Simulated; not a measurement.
# SeAu2Mg, BLYP: a self-consistent calculation at fixed positions

Program: an electronic-structure code (development build), plane waves with its own PAW datasets. The cell is a known structure type with other elements put in, then strained and with its atoms displaced. It was generated, and needn't be a real material.

## Input

Lengths are in Å, energies in eV and positions fractional. Keys for the starting density, mixing and convergence are left out.

```yaml
crystal:
  lattice:
    - [-0.003324, 3.315942, 3.37176]
    - [3.402368, 0.007818, 3.360619]
    - [3.408382, 3.310815, 0.001804]
  atoms:
    - { symbol: Se, position: [0.503456, 0.467055, 0.575673] }
    - { symbol: Au, position: [0.294111, 0.26848, 0.228115] }
    - { symbol: Au, position: [0.74027, 0.746046, 0.714147] }
    - { symbol: Mg, position: [0.027527, 0.060958, 0.948125] }
kpoints:
  mp_grid: { grid: [5, 5, 5], shift: [0.0, 0.5, 0.5] }
magnetization:
  spin_polarized: false
scf:
  occupations: { method: fermi_dirac, width: 0.0981 }
  lower_state_search: "off"
hamiltonian:
  pseudopotentials: { kind: paw }
  xc: blyp
basis:
  ecutwfc: 420
```

## Result

- Free energy: -33759.1435 eV per cell, -8439.7859 eV per atom (its zero depends on the PAW datasets)
- Energy extrapolated to zero smearing: -33759.1235 eV per cell
- Valence electrons: 64
- k-points at the start of the run: 63
- Spin: not polarised

Electrons near each atom are the smooth valence density's integral over a sphere (radii in Å: Se 1.40, Au 1.40, Mg 1.40). The spheres may overlap, only waves up to 11 Å⁻¹ are summed, and the values aren't ionic charges.

| Atom | Electrons |
|---|---|
| Se 1 | 15.05 |
| Au 2 | 17.89 |
| Au 3 | 17.89 |
| Mg 4 | 8.96 |

Long-wave Fourier components of the smooth valence density, as its integral over the cell times exp(-iG·r), in electrons:

| h k l | d, Å | Re | Im |
|---|---|---|---|
| 1 0 0 | 3.887 | -9.50 | -0.57 |
| 1 1 1 | 3.882 | 3.55 | 1.97 |
| 0 0 1 | 3.879 | -4.91 | 7.97 |
| 0 1 0 | 3.870 | -6.93 | -5.41 |
| 0 1 1 | 3.407 | -6.84 | -7.02 |
| 1 1 0 | 3.365 | -7.00 | 2.00 |
| 1 0 1 | 3.309 | -7.39 | -6.15 |
| 1 0 -1 | 2.397 | 31.3 | -4.25 |
| 1 2 1 | 2.391 | 31.6 | -4.71 |
| 1 1 2 | 2.375 | 29.8 | -2.11 |
| 1 -1 0 | 2.373 | 33.1 | -1.87 |
| 2 1 1 | 2.364 | 30.7 | -6.56 |
| 0 1 -1 | 2.355 | 29.3 | -2.47 |
| 1 -1 -1 | 2.049 | -1.21 | -2.79 |

This state isn't known to be the ground state.
